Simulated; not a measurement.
# Sn4Se4, PBE: a self-consistent calculation at fixed positions

Program: an electronic-structure code (development build), plane waves with its own PAW datasets. The cell is a known structure type with other elements put in, at an estimated volume. It was generated, and needn't be a real material.

## Input

Lengths are in Å, energies in eV and positions fractional. Keys for the starting density, mixing and convergence are left out.

```yaml
crystal:
  lattice:
    - [6.064287, 0.0, 0.0]
    - [0.065624, 6.06393, 0.0]
    - [0.065624, 0.064911, 6.063584]
  atoms:
    - { symbol: Sn, position: [0.0, 0.0, 0.0] }
    - { symbol: Sn, position: [0.5, 0.5, 0.0] }
    - { symbol: Sn, position: [0.0, 0.5, 0.5] }
    - { symbol: Sn, position: [0.5, 0.0, 0.5] }
    - { symbol: Se, position: [0.5, 0.5, 0.5] }
    - { symbol: Se, position: [0.0, 0.0, 0.5] }
    - { symbol: Se, position: [0.5, 0.0, 0.0] }
    - { symbol: Se, position: [0.0, 0.5, 0.0] }
kpoints:
  mp_grid: { grid: [3, 3, 3], shift: [0.5, 0.5, 0.5] }
magnetization:
  spin_polarized: false
scf:
  occupations: { method: fermi_dirac }
  lower_state_search: "off"
hamiltonian:
  pseudopotentials: { kind: paw }
  xc: pbe
basis:
  ecutwfc: 420
```

## Result

- Free energy: -45976.2727 eV per cell, -5747.0341 eV per atom (its zero depends on the PAW datasets)
- Energy extrapolated to zero smearing: -45976.2627 eV per cell
- Valence electrons: 120
- k-points at the start of the run: 6
- Spin: not polarised

Electrons near each atom are the smooth valence density's integral over a sphere (radii in Å: Sn 1.40, Se 1.40). The spheres may overlap, only waves up to 11 Å⁻¹ are summed, and the values aren't ionic charges.

| Atom | Electrons |
|---|---|
| Sn 1 | 11.99 |
| Sn 2 | 11.99 |
| Sn 3 | 11.99 |
| Sn 4 | 11.99 |
| Se 5 | 14.93 |
| Se 6 | 14.93 |
| Se 7 | 14.93 |
| Se 8 | 14.93 |

Long-wave Fourier components of the smooth valence density, as its integral over the cell times exp(-iG·r), in electrons:

| h k l | d, Å | Re | Im |
|---|---|---|---|
| 1 1 1 | 3.539 | -11.3 | 0.00 |
| 1 1 -1 | 3.488 | -11.3 | 0.00 |
| 1 -1 1 | 3.488 | -11.3 | 0.00 |
| 1 -1 -1 | 3.488 | -11.3 | 0.00 |
| 0 2 0 | 3.032 | 76.5 | 0.00 |
| 2 0 0 | 3.032 | 76.5 | 0.00 |
| 0 0 2 | 3.032 | 76.5 | 0.00 |
| 0 2 2 | 2.155 | 56.4 | 0.00 |
| 2 0 2 | 2.155 | 56.4 | 0.00 |
| 2 2 0 | 2.155 | 56.4 | 0.00 |
| 0 2 -2 | 2.132 | 55.8 | 0.00 |
| 2 0 -2 | 2.132 | 55.8 | 0.00 |
| 2 -2 0 | 2.132 | 55.8 | 0.00 |

This state isn't known to be the ground state.
